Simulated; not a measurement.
# Si2C4Ti6, PBEsol: a self-consistent calculation at fixed positions

Program: an electronic-structure code (development build), plane waves with its own PAW datasets. The cell matches entry 1526339 of the Crystallography Open Database, at 1.014 times its volume per atom.

## Input

Lengths are in Å, energies in eV and positions fractional. Keys for the starting density, mixing and convergence are left out.

```yaml
crystal:
  lattice:
    - [1.539611, 2.666679, 0.0]
    - [-1.539611, 2.666679, 0.0]
    - [0.0, 0.0, 17.714511]
  atoms:
    - { symbol: Si, position: [0.0, 0.0, 0.25] }
    - { symbol: Si, position: [0.0, 0.0, 0.75] }
    - { symbol: C, position: [0.3333, 0.3334, 0.57244] }
    - { symbol: C, position: [0.6666, 0.6667, 0.07244] }
    - { symbol: C, position: [0.3333, 0.3334, 0.92756] }
    - { symbol: C, position: [0.6667, 0.6667, 0.42756] }
    - { symbol: Ti, position: [0.3333, 0.3334, 0.1348] }
    - { symbol: Ti, position: [0.6666, 0.6667, 0.6348] }
    - { symbol: Ti, position: [0.3333, 0.3334, 0.3652] }
    - { symbol: Ti, position: [0.6667, 0.6667, 0.8652] }
    - { symbol: Ti, position: [0.0, 0.0, 0.0] }
    - { symbol: Ti, position: [0.0, 0.0, 0.5] }
kpoints:
  mp_grid: { grid: [7, 7, 1], shift: [0.0, 0.0, 0.0] }
magnetization:
  spin_polarized: false
scf:
  occupations: { method: fermi_dirac }
  lower_state_search: "off"
hamiltonian:
  pseudopotentials: { kind: paw }
  xc: pbesol
basis:
  ecutwfc: 420
```

## Result

- Free energy: -17084.1654 eV per cell, -1423.6805 eV per atom (its zero depends on the PAW datasets)
- Energy extrapolated to zero smearing: -17084.0968 eV per cell
- Valence electrons: 96
- k-points at the start of the run: 16
- Spin: not polarised

Electrons near each atom are the smooth valence density's integral over a sphere (radii in Å: Si 1.40, C 1.06, Ti 1.40). The spheres may overlap, only waves up to 11 Å⁻¹ are summed, and the values aren't ionic charges.

| Atom | Electrons |
|---|---|
| Si 1 | 3.31 |
| Si 2 | 3.31 |
| C 3 | 3.96 |
| C 4 | 3.96 |
| C 5 | 3.96 |
| C 6 | 3.96 |
| Ti 7 | 11.40 |
| Ti 8 | 11.40 |
| Ti 9 | 11.40 |
| Ti 10 | 11.40 |
| Ti 11 | 11.49 |
| Ti 12 | 11.49 |

Long-wave Fourier components of the smooth valence density, as its integral over the cell times exp(-iG·r), in electrons:

| h k l | d, Å | Re | Im |
|---|---|---|---|
| 0 0 2 | 8.857 | 19.3 | 0.00 |
| 0 0 4 | 4.429 | -16.2 | 0.00 |
| 0 0 6 | 2.952 | 14.1 | 0.00 |
| 0 1 0 | 2.667 | -2.72 | 0.01 |
| 1 0 0 | 2.667 | -2.72 | 0.00 |
| 1 1 0 | 2.667 | -2.72 | 0.00 |
| 0 1 1 | 2.637 | -13.8 | 0.00 |
| 0 1 -1 | 2.637 | 13.8 | 0.00 |
| 1 0 1 | 2.637 | -13.8 | 0.00 |
| 1 0 -1 | 2.637 | 13.8 | 0.00 |
| 1 1 1 | 2.637 | 13.8 | 0.00 |
| 1 1 -1 | 2.637 | -13.8 | 0.00 |
| 0 1 2 | 2.554 | 10.6 | 0.00 |
| 0 1 -2 | 2.554 | 10.6 | 0.00 |

This state isn't known to be the ground state.
